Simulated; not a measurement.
# O6Ge6Te, PBE: a self-consistent calculation at fixed positions

Program: an electronic-structure code (development build), plane waves with its own PAW datasets. The cell is a known structure type with other elements put in, then strained and with its atoms displaced. It was generated, and needn't be a real material.

## Input

Lengths are in Å, energies in eV and positions fractional. Keys for the starting density, mixing and convergence are left out.

```yaml
crystal:
  lattice:
    - [4.137497, 2.32821, 2.68902]
    - [-4.313382, 2.455739, 2.846058]
    - [0.022501, -4.803963, 2.785292]
  atoms:
    - { symbol: O, position: [0.285306, 0.95689, 0.127539] }
    - { symbol: O, position: [0.117542, 0.286136, 0.949776] }
    - { symbol: O, position: [0.943048, 0.127832, 0.291565] }
    - { symbol: O, position: [0.701201, 0.053838, 0.878866] }
    - { symbol: O, position: [0.876245, 0.708326, 0.035482] }
    - { symbol: O, position: [0.045361, 0.872941, 0.724158] }
    - { symbol: Ge, position: [0.149004, 0.290489, 0.579083] }
    - { symbol: Ge, position: [0.5745, 0.16116, 0.292513] }
    - { symbol: Ge, position: [0.276968, 0.574619, 0.143775] }
    - { symbol: Ge, position: [0.850444, 0.737772, 0.436422] }
    - { symbol: Ge, position: [0.427245, 0.847455, 0.707974] }
    - { symbol: Ge, position: [0.715606, 0.425913, 0.853959] }
    - { symbol: Te, position: [0.988795, 0.997286, 0.992397] }
kpoints:
  mp_grid: { grid: [4, 3, 4], shift: [0.0, 0.5, 0.0] }
magnetization:
  spin_polarized: false
scf:
  occupations: { method: methfessel_paxton, width: 0.1989 }
  lower_state_search: "off"
hamiltonian:
  pseudopotentials: { kind: paw }
  xc: pbe
basis:
  ecutwfc: 420
```

## Result

- Free energy: -36136.1844 eV per cell, -2779.7065 eV per atom (its zero depends on the PAW datasets)
- Energy extrapolated to zero smearing: -36136.1856 eV per cell
- Valence electrons: 136
- k-points at the start of the run: 26
- Spin: not polarised

Electrons near each atom are the smooth valence density's integral over a sphere (radii in Å: O 0.95, Ge 1.40, Te 1.40). The spheres may overlap, only waves up to 11 Å⁻¹ are summed, and the values aren't ionic charges.

| Atom | Electrons |
|---|---|
| O 1 | 5.99 |
| O 2 | 6.00 |
| O 3 | 5.96 |
| O 4 | 6.06 |
| O 5 | 6.03 |
| O 6 | 6.15 |
| Ge 7 | 13.06 |
| Ge 8 | 13.09 |
| Ge 9 | 12.98 |
| Ge 10 | 13.13 |
| Ge 11 | 13.13 |
| Ge 12 | 13.14 |
| Te 13 | 18.20 |

Long-wave Fourier components of the smooth valence density, as its integral over the cell times exp(-iG·r), in electrons:

| h k l | d, Å | Re | Im |
|---|---|---|---|
| 0 1 0 | 5.603 | 16.1 | -0.14 |
| 0 0 1 | 5.456 | 15.4 | 2.24 |
| 1 0 0 | 5.347 | 16.1 | 1.32 |
| 0 1 -1 | 4.226 | 5.35 | 0.06 |
| 1 -1 0 | 4.222 | 5.65 | 1.14 |
| 1 0 -1 | 4.116 | 7.32 | -0.73 |
| 0 1 1 | 3.654 | -0.67 | -0.46 |
| 1 1 0 | 3.591 | 3.05 | 2.89 |
| 1 0 1 | 3.578 | 3.13 | 1.08 |
| 1 -1 -1 | 3.341 | -0.99 | -1.76 |
| 1 -1 1 | 3.337 | -1.47 | 0.00 |
| 1 1 -1 | 3.294 | -0.80 | 0.89 |
| 0 2 0 | 2.801 | -5.57 | 3.03 |
| 1 1 1 | 2.772 | 46.8 | -1.72 |

This state isn't known to be the ground state.
